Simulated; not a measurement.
# S2Pu2, PBE +U: a self-consistent calculation at fixed positions

Program: an electronic-structure code (development build), plane waves with its own PAW datasets. The cell matches entry 1522302 of the Crystallography Open Database, at 1.037 times its volume per atom.

## Input

Lengths are in Å, energies in eV and positions fractional. Keys for the starting density, mixing and convergence are left out.

```yaml
crystal:
  lattice:
    - [2.80465199, 2.80465199, 5.60930398]
    - [-2.80465199, 2.80465199, 0.0]
    - [2.80465199, 2.80465199, 0.0]
  atoms:
    - { symbol: S, position: [0.0, 0.5, 0.5] }
    - { symbol: S, position: [0.5, 0.0, 0.5] }
    - { symbol: Pu, position: [0.0, 0.0, 0.0] }
    - { symbol: Pu, position: [0.5, 0.5, 0.0] }
kpoints:
  mp_grid: { grid: [3, 5, 6], shift: [0.0, 0.0, 0.0] }
magnetization:
  spin_polarized: true
scf:
  occupations: { method: fermi_dirac }
hamiltonian:
  pseudopotentials: { kind: paw }
  xc: pbe
  hubbard:
    projectors: all-electron-ortho-atomic
    sites: [{ species: Pu, l: f, u_eff: 4.04 }]
basis:
  ecutwfc: 420
```

## Result

- Free energy: -31952.2730 eV per cell, -7988.0682 eV per atom (its zero depends on the PAW datasets)
- Energy extrapolated to zero smearing: -31952.2508 eV per cell
- Valence electrons: 44
- k-points at the start of the run: 46 (the crystal's symmetry wasn't imposed)
- Spin: collinear
- Total spin moment of the cell: about 11.6 μB

Electrons near each atom are the smooth valence density's integral over a sphere (radii in Å: S 1.32, Pu 1.40). The spheres may overlap, only waves up to 11 Å⁻¹ are summed, and the values aren't ionic charges. The spin moments are the program's own, from other spheres that don't overlap.

| Atom | Electrons | Spin moment, μB |
|---|---|---|
| S 1 | 5.55 | -0.08 |
| S 2 | 5.55 | -0.08 |
| Pu 3 | 13.44 | 5.17 |
| Pu 4 | 13.44 | 5.17 |

Long-wave Fourier components of the smooth valence density, as the integral over the cell of the density times exp(-iG·r), in electrons:

| h k l | d, Å | Re | Im |
|---|---|---|---|
| 0 0 1 | 3.239 | 10.6 | 0.00 |
| 1 1 0 | 3.239 | 10.6 | 0.00 |
| 1 -1 0 | 3.239 | 10.6 | 0.00 |
| 2 0 1 | 3.239 | 10.6 | 0.00 |
| 1 1 1 | 2.805 | 18.6 | 0.00 |
| 1 -1 1 | 2.805 | 18.6 | 0.00 |
| 2 0 0 | 2.805 | 18.6 | 0.00 |
| 0 2 0 | 1.983 | 8.52 | 0.00 |
| 1 1 -1 | 1.983 | 8.52 | 0.00 |
| 1 -1 -1 | 1.983 | 8.52 | 0.00 |
| 2 0 2 | 1.983 | 8.52 | 0.00 |
| 3 1 1 | 1.983 | 8.52 | 0.00 |
| 3 -1 1 | 1.983 | 8.52 | 0.00 |
| 0 2 1 | 1.691 | 3.85 | 0.00 |

This state isn't known to be the ground state. An open f shell has many self-consistent states, and a run often ends in a higher one.
